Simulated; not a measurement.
# Ge3Pd3Mn3CdSnNa2Se4, PBE: a self-consistent calculation at fixed positions

Program: an electronic-structure code (development build), plane waves with its own PAW datasets. The cell is a stack of two films. It was generated, and needn't be a real material.

## Input

Lengths are in Å, energies in eV and positions fractional. Keys for the starting density, mixing and convergence are left out.

```yaml
crystal:
  lattice:
    - [6.742841, -0.031758, -0.012568]
    - [3.331087, 5.967036, -0.029303]
    - [-0.018742, -0.039549, 10.367397]
  atoms:
    - { symbol: Ge, position: [0.05166, 0.265564, 0.267582] }
    - { symbol: Ge, position: [0.409117, 0.592913, 0.258973] }
    - { symbol: Ge, position: [0.712473, 0.949129, 0.083328] }
    - { symbol: Pd, position: [0.962223, 0.687315, 0.26539] }
    - { symbol: Pd, position: [0.444161, 0.960378, 0.26122] }
    - { symbol: Pd, position: [0.718696, 0.198323, 0.262025] }
    - { symbol: Mn, position: [0.293103, 0.383203, 0.078107] }
    - { symbol: Mn, position: [0.124883, 0.949749, 0.086475] }
    - { symbol: Mn, position: [0.726148, 0.549138, 0.08197] }
    - { symbol: Cd, position: [0.015099, 0.491968, 0.616321] }
    - { symbol: Sn, position: [0.333152, 0.810988, 0.469194] }
    - { symbol: Na, position: [0.643501, 0.213585, 0.734878] }
    - { symbol: Na, position: [0.320862, 0.836091, 0.880557] }
    - { symbol: Se, position: [0.381496, 0.143892, 0.528121] }
    - { symbol: Se, position: [0.774144, 0.494896, 0.844431] }
    - { symbol: Se, position: [0.115067, 0.791462, 0.67171] }
    - { symbol: Se, position: [0.727517, 0.522668, 0.428745] }
kpoints:
  mp_grid: { grid: [3, 3, 2], shift: [0.5, 0.0, 0.5] }
magnetization:
  spin_polarized: false
scf:
  occupations: { method: fermi_dirac }
  lower_state_search: "off"
hamiltonian:
  pseudopotentials: { kind: paw }
  xc: pbe
basis:
  ecutwfc: 420
```

## Result

- Free energy: -84621.2748 eV per cell, -4977.7220 eV per atom (its zero depends on the PAW datasets)
- Energy extrapolated to zero smearing: -84620.8114 eV per cell
- Valence electrons: 257
- k-points at the start of the run: 9
- Spin: not polarised

Electrons near each atom are the smooth valence density's integral over a sphere (radii in Å: Ge 1.40, Pd 1.40, Mn 1.40, Cd 1.40, Sn 1.40, Na 1.40, Se 1.40). The spheres may overlap, only waves up to 11 Å⁻¹ are summed, and the values aren't ionic charges.

| Atom | Electrons |
|---|---|
| Ge 1 | 12.94 |
| Ge 2 | 13.06 |
| Ge 3 | 12.86 |
| Pd 4 | 17.18 |
| Pd 5 | 17.39 |
| Pd 6 | 17.31 |
| Mn 7 | 13.85 |
| Mn 8 | 14.00 |
| Mn 9 | 14.07 |
| Cd 10 | 18.76 |
| Sn 11 | 12.47 |
| Na 12 | 8.21 |
| Na 13 | 8.41 |
| Se 14 | 15.02 |
| Se 15 | 14.95 |
| Se 16 | 15.05 |
| Se 17 | 15.17 |

Long-wave Fourier components of the smooth valence density, as its integral over the cell times exp(-iG·r), in electrons:

| h k l | d, Å | Re | Im |
|---|---|---|---|
| 0 0 1 | 10.367 | -6.49 | -59.5 |
| 0 1 0 | 5.982 | -18.6 | 14.6 |
| 1 0 0 | 5.903 | 3.48 | 2.52 |
| 1 1 0 | 5.845 | -8.96 | -23.6 |
| 0 1 -1 | 5.199 | 10.1 | 14.3 |
| 0 0 2 | 5.184 | -29.4 | -31.9 |
| 0 1 1 | 5.165 | 3.60 | -11.4 |
| 1 0 1 | 5.131 | 5.32 | 31.9 |
| 1 0 -1 | 5.129 | -8.00 | 0.23 |
| 1 1 -1 | 5.107 | 17.9 | 0.85 |
| 1 1 1 | 5.077 | 9.97 | 8.21 |
| 0 1 -2 | 3.933 | 3.06 | 11.9 |
| 0 1 2 | 3.903 | -2.21 | -4.82 |
| 1 0 2 | 3.896 | -33.0 | -38.8 |

This state isn't known to be the ground state.
